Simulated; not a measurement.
# PdMn3N, a composed functional: a self-consistent calculation at fixed positions

Program: an electronic-structure code (development build), plane waves with its own PAW datasets. The cell matches entry 1009045 of the Crystallography Open Database, at 1.030 times its volume per atom.

## Input

Lengths are in Å, energies in eV and positions fractional. Keys for the starting density, mixing and convergence are left out.

```yaml
crystal:
  lattice:
    - [4.017899, 0.0, 0.0]
    - [0.0, 4.017899, 0.0]
    - [0.0, 0.0, 4.017899]
  atoms:
    - { symbol: Pd, position: [0.0, 0.0, 0.0], spin: 1.0 }
    - { symbol: Mn, position: [0.0, 0.5, 0.5], spin: -4.5 }
    - { symbol: Mn, position: [0.5, 0.0, 0.5], spin: 4.5 }
    - { symbol: Mn, position: [0.5, 0.5, 0.0], spin: -4.5 }
    - { symbol: "N", position: [0.5, 0.5, 0.5] }
kpoints:
  mp_grid: { grid: [5, 5, 5], shift: [0, 0, 0] }
magnetization:
  spin_polarized: true
scf:
  occupations: { method: gaussian, width: 0.0714 }
hamiltonian:
  pseudopotentials: { kind: paw }
  xc: { exchange: pbe, correlation: pbe, exx: { coeff: 0.296 } }
basis:
  ecutwfc: 420
```

## Result

- Free energy: -19056.2488 eV per cell, -3811.2498 eV per atom (its zero depends on the PAW datasets)
- Energy extrapolated to zero smearing: -19056.2482 eV per cell
- Valence electrons: 68
- k-points at the start of the run: 18
- Spin: collinear
- Total spin moment of the cell: about -4.4 μB

Electrons near each atom are the smooth valence density's integral over a sphere (radii in Å: Pd 1.40, Mn 1.40, N 1.02). The spheres may overlap, only waves up to 11 Å⁻¹ are summed, and the values aren't ionic charges. The spin moments are the program's own, from other spheres that don't overlap.

| Atom | Electrons | Spin moment, μB |
|---|---|---|
| Pd 1 | 17.44 | -0.14 |
| Mn 2 | 14.53 | -3.71 |
| Mn 3 | 14.55 | 3.65 |
| Mn 4 | 14.53 | -3.71 |
| N 5 | 5.15 | 0.05 |

Long-wave Fourier components of the smooth valence density, as its integral over the cell times exp(-iG·r), in electrons:

| h k l | d, Å | Re | Im |
|---|---|---|---|
| 0 0 1 | 4.018 | -1.92 | 0.00 |
| 0 1 0 | 4.018 | -1.86 | 0.00 |
| 1 0 0 | 4.018 | -1.92 | 0.00 |
| 0 1 1 | 2.841 | 4.48 | 0.00 |
| 0 1 -1 | 2.841 | 4.48 | 0.00 |
| 1 0 1 | 2.841 | 4.46 | 0.00 |
| 1 0 -1 | 2.841 | 4.46 | 0.00 |
| 1 1 0 | 2.841 | 4.48 | 0.00 |
| 1 -1 0 | 2.841 | 4.48 | 0.00 |
| 1 1 1 | 2.320 | 32.2 | 0.00 |
| 1 1 -1 | 2.320 | 32.2 | 0.00 |
| 1 -1 1 | 2.320 | 32.2 | 0.00 |
| 1 -1 -1 | 2.320 | 32.2 | 0.00 |
| 0 0 2 | 2.009 | 32.3 | 0.00 |

This state isn't known to be the ground state.
